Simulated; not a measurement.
# FeSnAg2Se4, r2SCAN: a self-consistent calculation at fixed positions

Program: an electronic-structure code (development build), plane waves with its own PAW datasets. The cell is a known structure type with other elements put in, then strained and with its atoms displaced. It was generated, and needn't be a real material.

## Input

Lengths are in Å, energies in eV and positions fractional. Keys for the starting density, mixing and convergence are left out.

```yaml
crystal:
  lattice:
    - [-0.095091, 5.993223, -0.039652]
    - [6.107307, -0.095091, -0.019996]
    - [3.025199, 2.986922, -5.878251]
  atoms:
    - { symbol: Fe, position: [0.004023, 0.97783, 0.001237] }
    - { symbol: Sn, position: [0.490911, 0.514022, 0.010612] }
    - { symbol: Ag, position: [0.247855, 0.760541, 0.48993] }
    - { symbol: Ag, position: [0.743139, 0.24088, 0.496449] }
    - { symbol: Se, position: [0.365275, 0.376827, 0.738051] }
    - { symbol: Se, position: [0.600568, 0.119289, 0.25812] }
    - { symbol: Se, position: [0.905551, 0.880183, 0.726459] }
    - { symbol: Se, position: [0.124927, 0.614265, 0.252372] }
kpoints:
  mp_grid: { grid: [4, 4, 3], shift: [0.5, 0.0, 0.5] }
magnetization:
  spin_polarized: false
scf:
  occupations: { method: fermi_dirac }
  lower_state_search: "off"
hamiltonian:
  pseudopotentials: { kind: paw }
  xc: r2scan
basis:
  ecutwfc: 500
```

## Result

- Free energy: -47643.8627 eV per cell, -5955.4828 eV per atom (its zero depends on the PAW datasets)
- Energy extrapolated to zero smearing: -47643.7824 eV per cell
- Valence electrons: 132
- k-points at the start of the run: 24
- Spin: not polarised

Electrons near each atom are the smooth valence density's integral over a sphere (radii in Å: Fe 1.40, Sn 1.40, Ag 1.40, Se 1.40). The spheres may overlap, only waves up to 11 Å⁻¹ are summed, and the values aren't ionic charges.

| Atom | Electrons |
|---|---|
| Fe 1 | 15.11 |
| Sn 2 | 12.20 |
| Ag 3 | 18.26 |
| Ag 4 | 18.13 |
| Se 5 | 15.00 |
| Se 6 | 15.13 |
| Se 7 | 15.10 |
| Se 8 | 15.18 |

Long-wave Fourier components of the smooth valence density, as its integral over the cell times exp(-iG·r), in electrons:

| h k l | d, Å | Re | Im |
|---|---|---|---|
| 0 0 1 | 5.848 | -11.7 | -2.44 |
| 0 1 1 | 5.427 | 0.29 | 3.66 |
| 0 1 0 | 5.397 | 4.66 | 2.32 |
| 1 0 1 | 5.361 | 3.13 | 2.60 |
| 1 0 0 | 5.303 | 3.26 | -5.30 |
| 1 -1 0 | 4.345 | -7.67 | -3.52 |
| 1 1 1 | 4.210 | -7.18 | 0.23 |
| 1 -1 1 | 3.495 | 47.4 | 48.2 |
| 1 -1 -1 | 3.480 | 46.4 | -47.1 |
| 1 1 2 | 3.440 | 53.1 | -44.1 |
| 1 1 0 | 3.394 | 47.3 | 48.1 |
| 0 1 2 | 3.296 | 6.01 | 3.55 |
| 1 0 2 | 3.288 | 3.63 | 1.73 |
| 0 1 -1 | 3.276 | 0.09 | 1.39 |

This state isn't known to be the ground state.
